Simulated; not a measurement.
# Ta2Sb2, r2SCAN: a self-consistent calculation at fixed positions

Program: an electronic-structure code (development build), plane waves with its own PAW datasets. The cell is a known structure type with other elements put in, at an estimated volume. It was generated, and needn't be a real material.

## Input

Lengths are in Å, energies in eV and positions fractional. Keys for the starting density, mixing and convergence are left out.

```yaml
crystal:
  lattice:
    - [2.071442, 3.587838, 0.0]
    - [-2.071442, 3.587838, 0.0]
    - [0.0, 0.0, 6.306445]
  atoms:
    - { symbol: Ta, position: [0.3333, 0.3334, 0.25] }
    - { symbol: Ta, position: [0.6666, 0.6667, 0.75] }
    - { symbol: Sb, position: [0.0, 0.0, 0.0] }
    - { symbol: Sb, position: [0.0, 0.0, 0.5] }
kpoints:
  mp_grid: { grid: [5, 5, 3], shift: [0.0, 0.0, 0.5] }
magnetization:
  spin_polarized: false
scf:
  occupations: { method: fermi_dirac }
  lower_state_search: "off"
hamiltonian:
  pseudopotentials: { kind: paw }
  xc: r2scan
basis:
  ecutwfc: 500
```

## Result

- Free energy: -32883.7283 eV per cell, -8220.9321 eV per atom (its zero depends on the PAW datasets)
- Energy extrapolated to zero smearing: -32883.6437 eV per cell
- Valence electrons: 56
- k-points at the start of the run: 18
- Spin: not polarised

Electrons near each atom are the smooth valence density's integral over a sphere (radii in Å: Ta 1.40, Sb 1.40). The spheres may overlap, only waves up to 11 Å⁻¹ are summed, and the values aren't ionic charges.

| Atom | Electrons |
|---|---|
| Ta 1 | 11.05 |
| Ta 2 | 11.05 |
| Sb 3 | 13.40 |
| Sb 4 | 13.40 |

Long-wave Fourier components of the smooth valence density, as its integral over the cell times exp(-iG·r), in electrons:

| h k l | d, Å | Re | Im |
|---|---|---|---|
| 0 1 0 | 3.588 | 12.5 | 0.00 |
| 1 0 0 | 3.588 | 12.5 | 0.00 |
| 1 1 0 | 3.588 | 12.5 | 0.00 |
| 0 0 2 | 3.153 | 4.71 | 0.00 |
| 0 1 1 | 3.119 | -11.8 | 0.00 |
| 0 1 -1 | 3.119 | 11.8 | 0.00 |
| 1 0 1 | 3.119 | -11.8 | 0.00 |
| 1 0 -1 | 3.119 | 11.8 | 0.00 |
| 1 1 1 | 3.119 | 11.8 | 0.00 |
| 1 1 -1 | 3.119 | -11.8 | 0.00 |
| 0 1 2 | 2.369 | 18.9 | 0.00 |
| 0 1 -2 | 2.369 | 18.9 | 0.00 |
| 1 0 2 | 2.369 | 18.9 | 0.00 |
| 1 0 -2 | 2.369 | 18.9 | 0.00 |

This state isn't known to be the ground state.
